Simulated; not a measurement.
# P2Li3K3, PBE: a self-consistent calculation at fixed positions

Program: an electronic-structure code (development build), plane waves with its own PAW datasets. The cell is a known structure type with other elements put in, then strained and with its atoms displaced. It was generated, and needn't be a real material.

## Input

Lengths are in Å, energies in eV and positions fractional. Keys for the starting density, mixing and convergence are left out.

```yaml
crystal:
  lattice:
    - [2.858242, 4.924466, 0.001914]
    - [-2.841871, 4.915014, 0.013817]
    - [-0.019281, -3.269278, 6.676256]
  atoms:
    - { symbol: P, position: [0.708051, 0.776261, 0.230185] }
    - { symbol: P, position: [0.245835, 0.274042, 0.76708] }
    - { symbol: Li, position: [0.531628, 0.48408, 0.995766] }
    - { symbol: Li, position: [0.001445, 0.513006, 0.015262] }
    - { symbol: Li, position: [0.501764, 0.010904, 0.022329] }
    - { symbol: K, position: [0.509335, 0.500306, 0.509502] }
    - { symbol: K, position: [0.119258, 0.088324, 0.281511] }
    - { symbol: K, position: [0.899002, 0.938091, 0.725031] }
kpoints:
  mp_grid: { grid: [4, 4, 3], shift: [0.0, 0.0, 0.0] }
magnetization:
  spin_polarized: false
scf:
  occupations: { method: fermi_dirac }
  lower_state_search: "off"
hamiltonian:
  pseudopotentials: { kind: paw }
  xc: pbe
basis:
  ecutwfc: 420
```

## Result

- Free energy: -6741.6296 eV per cell, -842.7037 eV per atom (its zero depends on the PAW datasets)
- Energy extrapolated to zero smearing: -6741.6294 eV per cell
- Valence electrons: 46
- k-points at the start of the run: 26
- Spin: not polarised

Electrons near each atom are the smooth valence density's integral over a sphere (radii in Å: P 1.39, Li 1.40, K 1.40). The spheres may overlap, only waves up to 11 Å⁻¹ are summed, and the values aren't ionic charges.

| Atom | Electrons |
|---|---|
| P 1 | 4.53 |
| P 2 | 4.42 |
| Li 3 | 3.09 |
| Li 4 | 2.99 |
| Li 5 | 3.22 |
| K 6 | 7.83 |
| K 7 | 7.89 |
| K 8 | 7.88 |

Long-wave Fourier components of the smooth valence density, as its integral over the cell times exp(-iG·r), in electrons:

| h k l | d, Å | Re | Im |
|---|---|---|---|
| 0 0 1 | 6.681 | -1.63 | -0.01 |
| 1 0 0 | 4.794 | 0.54 | 0.14 |
| 0 1 0 | 4.789 | 3.06 | -1.15 |
| 1 1 -1 | 4.774 | 2.12 | -1.79 |
| 1 0 -1 | 4.434 | 3.90 | -0.78 |
| 1 1 0 | 4.422 | 2.54 | -0.88 |
| 0 1 -1 | 4.411 | 1.33 | 1.28 |
| 0 1 1 | 3.522 | 1.78 | -0.66 |
| 1 0 1 | 3.514 | -0.19 | 1.18 |
| 1 1 -2 | 3.505 | 0.84 | 0.05 |
| 0 0 2 | 3.341 | -3.63 | -1.13 |
| 1 0 -2 | 3.116 | -17.5 | 0.00 |
| 1 1 1 | 3.113 | -18.1 | 2.91 |
| 0 1 -2 | 3.101 | -18.5 | 0.14 |

This state isn't known to be the ground state.
